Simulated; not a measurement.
# VF4, PBE: a self-consistent calculation at fixed positions

Program: an electronic-structure code (development build), plane waves with its own PAW datasets. The cell is a known structure type with other elements put in, at an estimated volume. It was generated, and needn't be a real material.

## Input

Lengths are in Å, energies in eV and positions fractional. Keys for the starting density, mixing and convergence are left out.

```yaml
crystal:
  lattice:
    - [0.0, 3.78048199, 0.0]
    - [3.78048199, 0.0, 0.0]
    - [1.89024099, 1.89024099, -3.70113852]
  atoms:
    - { symbol: V, position: [0.0, 0.0, 0.0] }
    - { symbol: F, position: [0.237, 0.237, 0.526] }
    - { symbol: F, position: [0.763, 0.763, 0.474] }
    - { symbol: F, position: [0.5, 0.0, 0.0] }
    - { symbol: F, position: [0.0, 0.5, 0.0] }
kpoints:
  mp_grid: { grid: [5, 5, 5], shift: [0.0, 0.0, 0.5] }
magnetization:
  spin_polarized: false
scf:
  occupations: { method: methfessel_paxton, width: 0.0163 }
  lower_state_search: "off"
hamiltonian:
  pseudopotentials: { kind: paw }
  xc: pbe
basis:
  ecutwfc: 420
```

## Result

- Free energy: -6148.1494 eV per cell, -1229.6299 eV per atom (its zero depends on the PAW datasets)
- Energy extrapolated to zero smearing: -6148.1492 eV per cell
- Valence electrons: 41
- k-points at the start of the run: 18
- Spin: not polarised

Electrons near each atom are the smooth valence density's integral over a sphere (radii in Å: V 1.40, F 0.96). The spheres may overlap, only waves up to 11 Å⁻¹ are summed, and the values aren't ionic charges.

| Atom | Electrons |
|---|---|
| V 1 | 13.96 |
| F 2 | 6.70 |
| F 3 | 6.70 |
| F 4 | 6.76 |
| F 5 | 6.76 |

Long-wave Fourier components of the smooth valence density, as its integral over the cell times exp(-iG·r), in electrons:

| h k l | d, Å | Re | Im |
|---|---|---|---|
| 0 0 1 | 3.701 | 9.27 | 0.00 |
| 0 1 0 | 3.367 | 9.64 | 0.00 |
| 0 1 1 | 3.367 | 9.64 | 0.00 |
| 1 0 0 | 3.367 | 9.64 | 0.00 |
| 1 0 1 | 3.367 | 9.64 | 0.00 |
| 1 1 1 | 2.673 | 7.44 | 0.00 |
| 1 -1 0 | 2.673 | 7.44 | 0.00 |
| 1 1 0 | 2.167 | -10.9 | 0.00 |
| 1 1 2 | 2.167 | -10.9 | 0.00 |
| 1 -1 1 | 2.167 | -10.9 | 0.00 |
| 1 -1 -1 | 2.167 | -10.9 | 0.00 |
| 0 1 2 | 2.066 | 3.81 | 0.00 |
| 0 1 -1 | 2.066 | 3.81 | 0.00 |
| 1 0 2 | 2.066 | 3.81 | 0.00 |

This state isn't known to be the ground state.
